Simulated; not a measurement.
# Cu2Sr2Te2, PBE: a self-consistent calculation at fixed positions

Program: an electronic-structure code (development build), plane waves with its own PAW datasets. The cell is a known structure type with other elements put in, at an estimated volume. It was generated, and needn't be a real material.

## Input

Lengths are in Å, energies in eV and positions fractional. Keys for the starting density, mixing and convergence are left out.

```yaml
crystal:
  lattice:
    - [4.565249, 0.0, 0.0]
    - [0.0, 4.565249, 0.0]
    - [0.0, 0.0, 7.410713]
  atoms:
    - { symbol: Cu, position: [0.75, 0.25, 0.5] }
    - { symbol: Cu, position: [0.25, 0.75, 0.5] }
    - { symbol: Sr, position: [0.25, 0.25, 0.166] }
    - { symbol: Sr, position: [0.75, 0.75, 0.834] }
    - { symbol: Te, position: [0.25, 0.25, 0.723] }
    - { symbol: Te, position: [0.75, 0.75, 0.277] }
kpoints:
  mp_grid: { grid: [4, 4, 3], shift: [0.0, 0.0, 0.5] }
magnetization:
  spin_polarized: false
scf:
  occupations: { method: fermi_dirac, width: 0.0243 }
  lower_state_search: "off"
hamiltonian:
  pseudopotentials: { kind: paw }
  xc: pbe
basis:
  ecutwfc: 420
```

## Result

- Free energy: -34301.9529 eV per cell, -5716.9921 eV per atom (its zero depends on the PAW datasets)
- Energy extrapolated to zero smearing: -34301.9495 eV per cell
- Valence electrons: 90
- k-points at the start of the run: 12
- Spin: not polarised

Electrons near each atom are the smooth valence density's integral over a sphere (radii in Å: Cu 1.40, Sr 1.40, Te 1.40). The spheres may overlap, only waves up to 11 Å⁻¹ are summed, and the values aren't ionic charges.

| Atom | Electrons |
|---|---|
| Cu 1 | 18.32 |
| Cu 2 | 18.32 |
| Sr 3 | 8.06 |
| Sr 4 | 8.06 |
| Te 5 | 14.18 |
| Te 6 | 14.18 |

Long-wave Fourier components of the smooth valence density, as its integral over the cell times exp(-iG·r), in electrons:

| h k l | d, Å | Re | Im |
|---|---|---|---|
| 0 0 1 | 7.411 | -32.5 | 0.00 |
| 0 1 1 | 3.887 | 12.1 | 0.00 |
| 0 1 -1 | 3.887 | -12.1 | 0.00 |
| 1 0 1 | 3.887 | 12.1 | 0.00 |
| 1 0 -1 | 3.887 | -12.1 | 0.00 |
| 0 0 2 | 3.705 | 5.15 | 0.00 |
| 1 1 0 | 3.228 | 0.18 | 0.00 |
| 1 -1 0 | 3.228 | -0.18 | 0.00 |
| 1 1 1 | 2.959 | -30.4 | 0.00 |
| 1 1 -1 | 2.959 | -30.4 | 0.00 |
| 1 -1 1 | 2.959 | 30.4 | 0.00 |
| 1 -1 -1 | 2.959 | 30.4 | 0.00 |
| 0 1 2 | 2.877 | -13.6 | 0.00 |
| 0 1 -2 | 2.877 | 13.6 | 0.00 |

This state isn't known to be the ground state.
